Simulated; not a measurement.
# Ca4Te4, a composed functional: a self-consistent calculation at fixed positions

Program: an electronic-structure code (development build), plane waves with its own PAW datasets. The cell is a slab in vacuum. It was generated, and needn't be a real material.

## Input

Lengths are in Å, energies in eV and positions fractional. Keys for the starting density, mixing and convergence are left out.

```yaml
crystal:
  lattice:
    - [4.551116, 0.0, 0.0]
    - [-2.132577, -4.026456, 0.0]
    - [0.0, 0.0, 23.806833]
  atoms:
    - { symbol: Ca, position: [0.114778, 0.800729, 0.040129] }
    - { symbol: Ca, position: [0.42992, 0.586601, 0.190455] }
    - { symbol: Ca, position: [0.759046, 0.298429, 0.344134] }
    - { symbol: Ca, position: [0.129001, 0.009326, 0.522763] }
    - { symbol: Te, position: [0.703334, 0.216985, 0.092419] }
    - { symbol: Te, position: [0.182879, 0.957497, 0.263409] }
    - { symbol: Te, position: [0.52625, 0.6213, 0.422586] }
    - { symbol: Te, position: [0.808355, 0.294591, 0.569027] }
kpoints:
  mp_grid: { grid: [5, 5, 1], shift: [0.5, 0.0, 0.0] }
magnetization:
  spin_polarized: false
scf:
  occupations: { method: fermi_dirac, width: 0.0128 }
  lower_state_search: "off"
hamiltonian:
  pseudopotentials: { kind: paw }
  xc: { exchange: b88, correlation: pbe }
basis:
  ecutwfc: 420
```

## Result

- Free energy: -35299.6178 eV per cell, -4412.4522 eV per atom (its zero depends on the PAW datasets)
- Energy extrapolated to zero smearing: -35299.6122 eV per cell
- Valence electrons: 104
- k-points at the start of the run: 13
- Spin: not polarised

Electrons near each atom are the smooth valence density's integral over a sphere (radii in Å: Ca 1.40, Te 1.40). The spheres may overlap, only waves up to 11 Å⁻¹ are summed, and the values aren't ionic charges.

| Atom | Electrons |
|---|---|
| Ca 1 | 8.50 |
| Ca 2 | 8.36 |
| Ca 3 | 8.41 |
| Ca 4 | 8.54 |
| Te 5 | 14.30 |
| Te 6 | 14.24 |
| Te 7 | 14.15 |
| Te 8 | 14.24 |

Long-wave Fourier components of the smooth valence density, as its integral over the cell times exp(-iG·r), in electrons:

| h k l | d, Å | Re | Im |
|---|---|---|---|
| 0 0 1 | 23.807 | -18.7 | -43.6 |
| 0 0 2 | 11.903 | 16.4 | -15.5 |
| 0 0 3 | 7.936 | -5.32 | -1.09 |
| 0 0 4 | 5.952 | 2.20 | -24.4 |
| 0 0 5 | 4.761 | 1.63 | -5.16 |
| 0 1 0 | 4.027 | 3.10 | -8.52 |
| 1 0 0 | 4.022 | -2.01 | 7.84 |
| 0 1 1 | 3.970 | 10.6 | 2.30 |
| 0 1 -1 | 3.970 | 0.96 | 7.14 |
| 0 0 6 | 3.968 | -27.3 | -14.2 |
| 1 0 1 | 3.966 | -4.66 | 3.41 |
| 1 0 -1 | 3.966 | 6.57 | -14.6 |
| 1 -1 0 | 3.901 | -12.2 | -11.7 |
| 1 -1 1 | 3.850 | -16.5 | -6.30 |

This state isn't known to be the ground state.
